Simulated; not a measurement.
# CuSmO2, r2SCAN: a self-consistent calculation at fixed positions

Program: an electronic-structure code (development build), plane waves with its own PAW datasets. The cell is disordered. It was generated, and needn't be a real material.

## Input

Lengths are in Å, energies in eV and positions fractional. Keys for the starting density, mixing and convergence are left out.

```yaml
crystal:
  lattice:
    - [3.853072, -0.686632, -0.0426]
    - [0.211025, 4.078526, -0.194347]
    - [-0.676998, -0.262935, 4.483134]
  atoms:
    - { symbol: Cu, position: [0.395914, 0.664721, 0.719391] }
    - { symbol: Sm, position: [0.191643, 0.119329, 0.205162] }
    - { symbol: O, position: [0.789451, 0.340234, 0.600767] }
    - { symbol: O, position: [0.894866, 0.925051, 0.646378] }
kpoints:
  mp_grid: { grid: [5, 5, 4], shift: [0.0, 0.5, 0.5] }
magnetization:
  spin_polarized: false
scf:
  occupations: { method: fermi_dirac, width: 0.077 }
  lower_state_search: standard
hamiltonian:
  pseudopotentials: { kind: paw }
  xc: r2scan
basis:
  ecutwfc: 500
```

## Result

- Free energy: -16018.6608 eV per cell, -4004.6652 eV per atom (its zero depends on the PAW datasets)
- Energy extrapolated to zero smearing: -16018.5979 eV per cell
- Valence electrons: 47
- k-points at the start of the run: 50
- Spin: not polarised

Electrons near each atom are the smooth valence density's integral over a sphere (radii in Å: Cu 1.40, Sm 1.40, O 0.95). The spheres may overlap, only waves up to 11 Å⁻¹ are summed, and the values aren't ionic charges.

| Atom | Electrons |
|---|---|
| Cu 1 | 18.27 |
| Sm 2 | 13.58 |
| O 3 | 5.44 |
| O 4 | 5.47 |

Long-wave Fourier components of the smooth valence density, as its integral over the cell times exp(-iG·r), in electrons:

| h k l | d, Å | Re | Im |
|---|---|---|---|
| 0 0 1 | 4.452 | -7.45 | 12.6 |
| 0 1 0 | 4.021 | 1.46 | 4.57 |
| 1 0 0 | 3.832 | -3.67 | -11.7 |
| 0 1 -1 | 3.204 | 20.9 | 9.90 |
| 1 0 -1 | 3.172 | 4.19 | 5.24 |
| 1 -1 0 | 2.996 | 6.26 | 10.0 |
| 0 1 1 | 2.804 | -14.1 | -13.2 |
| 1 0 1 | 2.695 | -2.93 | -15.5 |
| 1 1 0 | 2.595 | 14.2 | -11.4 |
| 1 -1 -1 | 2.519 | 18.7 | 4.18 |
| 1 1 -1 | 2.463 | -3.48 | -18.1 |
| 1 -1 1 | 2.453 | -12.9 | -9.55 |
| 0 0 2 | 2.226 | -16.5 | -14.1 |
| 1 0 -2 | 2.078 | 7.57 | 11.9 |

This state isn't known to be the ground state.
